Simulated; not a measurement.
# Si2Cu3O6Br2, RPBE: a self-consistent calculation at fixed positions

Program: an electronic-structure code (development build), plane waves with its own PAW datasets. The cell is a known structure type with other elements put in, then strained and with its atoms displaced. It was generated, and needn't be a real material.

## Input

Lengths are in Å, energies in eV and positions fractional. Keys for the starting density, mixing and convergence are left out.

```yaml
crystal:
  lattice:
    - [-7.775677, -0.091064, -0.006881]
    - [-1.351626, -3.030543, 4.218358]
    - [-1.281905, 2.942161, 4.177797]
  atoms:
    - { symbol: Si, position: [0.771569, 0.659418, 0.622175] }
    - { symbol: Si, position: [0.230564, 0.340882, 0.339719] }
    - { symbol: Cu, position: [0.643973, 0.115925, 0.076814] }
    - { symbol: Cu, position: [0.34873, 0.960668, 0.918799] }
    - { symbol: O, position: [0.624103, 0.388933, 0.786581] }
    - { symbol: O, position: [0.375014, 0.216891, 0.599101] }
    - { symbol: O, position: [0.359044, 0.624634, 0.222182] }
    - { symbol: O, position: [0.630121, 0.780726, 0.386558] }
    - { symbol: Cu, position: [0.49845, 0.494772, 0.552022] }
    - { symbol: O, position: [0.3993, 0.172063, 0.129569] }
    - { symbol: O, position: [0.636749, 0.848665, 0.877252] }
    - { symbol: Br, position: [0.849372, 0.230104, 0.22865] }
    - { symbol: Br, position: [0.148265, 0.818485, 0.743328] }
kpoints:
  mp_grid: { grid: [3, 4, 4], shift: [0.0, 0.5, 0.5] }
magnetization:
  spin_polarized: false
scf:
  occupations: { method: fermi_dirac, width: 0.0954 }
  lower_state_search: "off"
hamiltonian:
  pseudopotentials: { kind: paw }
  xc: rpbe
basis:
  ecutwfc: 420
```

## Result

- Free energy: -30154.5777 eV per cell, -2319.5829 eV per atom (its zero depends on the PAW datasets)
- Energy extrapolated to zero smearing: -30154.4573 eV per cell
- Valence electrons: 115
- k-points at the start of the run: 24
- Spin: not polarised

Electrons near each atom are the smooth valence density's integral over a sphere (radii in Å: Si 1.40, Cu 1.40, O 0.95, Br 1.40). The spheres may overlap, only waves up to 11 Å⁻¹ are summed, and the values aren't ionic charges.

| Atom | Electrons |
|---|---|
| Si 1 | 4.15 |
| Si 2 | 4.12 |
| Cu 3 | 19.95 |
| Cu 4 | 19.35 |
| O 5 | 5.97 |
| O 6 | 5.79 |
| O 7 | 5.64 |
| O 8 | 5.78 |
| Cu 9 | 20.01 |
| O 10 | 5.73 |
| O 11 | 5.56 |
| Br 12 | 6.11 |
| Br 13 | 6.06 |

Long-wave Fourier components of the smooth valence density, as its integral over the cell times exp(-iG·r), in electrons:

| h k l | d, Å | Re | Im |
|---|---|---|---|
| 1 0 0 | 7.420 | -55.6 | 0.08 |
| 0 1 0 | 4.898 | 12.2 | -7.97 |
| 0 0 1 | 4.835 | 12.6 | 4.85 |
| 1 1 0 | 4.497 | 8.09 | 2.52 |
| 1 0 1 | 4.378 | 6.04 | -3.41 |
| 1 1 1 | 4.236 | -2.81 | 3.90 |
| 0 1 1 | 4.199 | 30.9 | -8.14 |
| 1 0 -1 | 3.788 | -11.2 | 5.61 |
| 1 -1 0 | 3.773 | -6.61 | -8.73 |
| 2 0 0 | 3.710 | 1.06 | -0.36 |
| 2 1 1 | 3.313 | -16.9 | -2.23 |
| 2 1 0 | 3.270 | -17.7 | -0.50 |
| 1 -1 -1 | 3.261 | -60.4 | -12.6 |
| 2 0 1 | 3.196 | -17.9 | 2.90 |

This state isn't known to be the ground state.
